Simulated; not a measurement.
# Au3Ba3Ti3, a composed functional: a self-consistent calculation at fixed positions

Program: an electronic-structure code (development build), plane waves with its own PAW datasets. The cell is a known structure type with other elements put in, at an estimated volume. It was generated, and needn't be a real material.

## Input

Lengths are in Å, energies in eV and positions fractional. Keys for the starting density, mixing and convergence are left out.

```yaml
crystal:
  lattice:
    - [7.611357, 0.0, 0.0]
    - [-3.805678, 6.59163, 0.0]
    - [0.0, 0.0, 4.250421]
  atoms:
    - { symbol: Au, position: [0.0, 0.0, 0.5] }
    - { symbol: Ba, position: [0.245, 0.0, 0.0] }
    - { symbol: Ba, position: [0.755, 0.755, 0.0] }
    - { symbol: Ba, position: [0.0, 0.245, 0.0] }
    - { symbol: Au, position: [0.3333, 0.6667, 0.0] }
    - { symbol: Au, position: [0.6667, 0.3333, 0.0] }
    - { symbol: Ti, position: [0.585, 0.0, 0.5] }
    - { symbol: Ti, position: [0.415, 0.415, 0.5] }
    - { symbol: Ti, position: [0.0, 0.585, 0.5] }
kpoints:
  mp_grid: { grid: [2, 2, 3], shift: [0, 0, 0] }
magnetization:
  spin_polarized: false
scf:
  occupations: { method: fermi_dirac, width: 0.0344 }
hamiltonian:
  pseudopotentials: { kind: paw }
  xc:
    exchange: pbe
    correlation: pbe
    exx: { coeff: 0.449, omega: 0.143 }
basis:
  ecutwfc: 420
```

## Result

The hybrid ran on the mesh above. Its free energy and density were then corrected to a 3×3×4 mesh, by adding the change that a PBE run showed between the two meshes.

- Free energy: -64826.6052 eV per cell, -7202.9561 eV per atom (its zero depends on the PAW datasets)
- Valence electrons: 123
- k-points at the start of the run: 6
- Spin: not polarised

Electrons near each atom are the smooth valence density's integral over a sphere (radii in Å: Au 1.40, Ba 1.40, Ti 1.40). The spheres may overlap, only waves up to 11 Å⁻¹ are summed, and the values aren't ionic charges.

| Atom | Electrons |
|---|---|
| Au 1 | 18.29 |
| Ba 2 | 7.64 |
| Ba 3 | 7.65 |
| Ba 4 | 7.64 |
| Au 5 | 17.97 |
| Au 6 | 17.97 |
| Ti 7 | 10.40 |
| Ti 8 | 10.40 |
| Ti 9 | 10.40 |

Long-wave Fourier components of the smooth valence density, as its integral over the cell times exp(-iG·r), in electrons:

| h k l | d, Å | Re | Im |
|---|---|---|---|
| 1 0 0 | 6.592 | 0.56 | 0.00 |
| 0 1 0 | 6.592 | 0.56 | 0.00 |
| 1 -1 0 | 6.592 | 0.54 | 0.00 |
| 0 0 1 | 4.250 | 4.91 | 0.00 |
| 1 1 0 | 3.806 | 27.1 | 6.61 |
| 2 -1 0 | 3.806 | 27.1 | -6.61 |
| 1 -2 0 | 3.806 | 27.1 | 6.61 |
| 0 1 1 | 3.572 | -16.4 | 0.00 |
| 0 1 -1 | 3.572 | -16.4 | 0.00 |
| 1 0 1 | 3.572 | -16.4 | 0.00 |
| 1 0 -1 | 3.572 | -16.4 | 0.00 |
| 1 -1 1 | 3.572 | -16.4 | 0.00 |
| 1 -1 -1 | 3.572 | -16.4 | 0.00 |
| 2 0 0 | 3.296 | 11.0 | 0.00 |

This state isn't known to be the ground state.
